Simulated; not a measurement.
# TbSb, r2SCAN +U: a self-consistent calculation at fixed positions

Program: an electronic-structure code (development build), plane waves with its own PAW datasets. The cell is a known structure type with other elements put in, then strained and with its atoms displaced. It was generated, and needn't be a real material.

## Input

Lengths are in Å, energies in eV and positions fractional. Keys for the starting density, mixing and convergence are left out.

```yaml
crystal:
  lattice:
    - [0.00039, 3.147036, 3.147295]
    - [3.14866, -0.001055, 3.14874]
    - [3.149803, 3.149624, -0.002198]
  atoms:
    - { symbol: Tb, position: [0.030008, 0.982012, 0.032076] }
    - { symbol: Sb, position: [0.48616, 0.511712, 0.494214] }
kpoints:
  mp_grid: { grid: [5, 5, 5], shift: [0.0, 0.0, 0.0] }
magnetization:
  spin_polarized: true
scf:
  occupations: { method: gaussian, width: 0.0122 }
hamiltonian:
  pseudopotentials: { kind: paw }
  xc: r2scan
  hubbard:
    projectors: all-electron-ortho-atomic
    sites: [{ species: Tb, l: f, u_eff: 5.8 }]
basis:
  ecutwfc: 500
```

## Result

- Free energy: -16458.4124 eV per cell, -8229.2062 eV per atom (its zero depends on the PAW datasets)
- Energy extrapolated to zero smearing: -16458.4124 eV per cell
- Valence electrons: 34
- k-points at the start of the run: 63
- Spin: collinear
- Total spin moment of the cell: about 6.0 μB

Electrons near each atom are the smooth valence density's integral over a sphere (radii in Å: Tb 1.40, Sb 1.40). The spheres may overlap, only waves up to 11 Å⁻¹ are summed, and the values aren't ionic charges. The spin moments are the program's own, from other spheres that don't overlap.

| Atom | Electrons | Spin moment, μB |
|---|---|---|
| Tb 1 | 16.60 | 6.06 |
| Sb 2 | 13.34 | -0.08 |

Eigenvalues of the Hubbard occupation matrices (spin up; spin down):

- Tb 1 4f: 1.00 1.00 1.00 1.00 1.00 1.00 1.00; 0.00 0.00 0.00 0.01 0.01 0.01 1.00

Long-wave Fourier components of the smooth valence density, as its integral over the cell times exp(-iG·r), in electrons:

| h k l | d, Å | Re | Im |
|---|---|---|---|
| 0 0 1 | 3.638 | 2.41 | -3.00 |
| 0 1 0 | 3.637 | 2.61 | 2.24 |
| 1 1 1 | 3.635 | 2.18 | -4.10 |
| 1 0 0 | 3.635 | 2.47 | -3.36 |
| 1 1 0 | 3.149 | 21.1 | -0.77 |
| 0 1 1 | 3.149 | 21.1 | -1.39 |
| 1 0 1 | 3.149 | 20.1 | -3.33 |
| 0 1 -1 | 2.228 | 14.8 | 1.96 |
| 1 1 2 | 2.227 | 14.3 | -3.43 |
| 1 0 -1 | 2.227 | 15.3 | 0.45 |
| 1 2 1 | 2.227 | 15.1 | -1.58 |
| 1 -1 0 | 2.226 | 14.8 | -1.53 |
| 2 1 1 | 2.225 | 14.3 | -3.00 |
| 1 1 -1 | 1.900 | 1.64 | 1.05 |

This state isn't known to be the ground state. An open f shell has many self-consistent states, and a run often ends in a higher one.
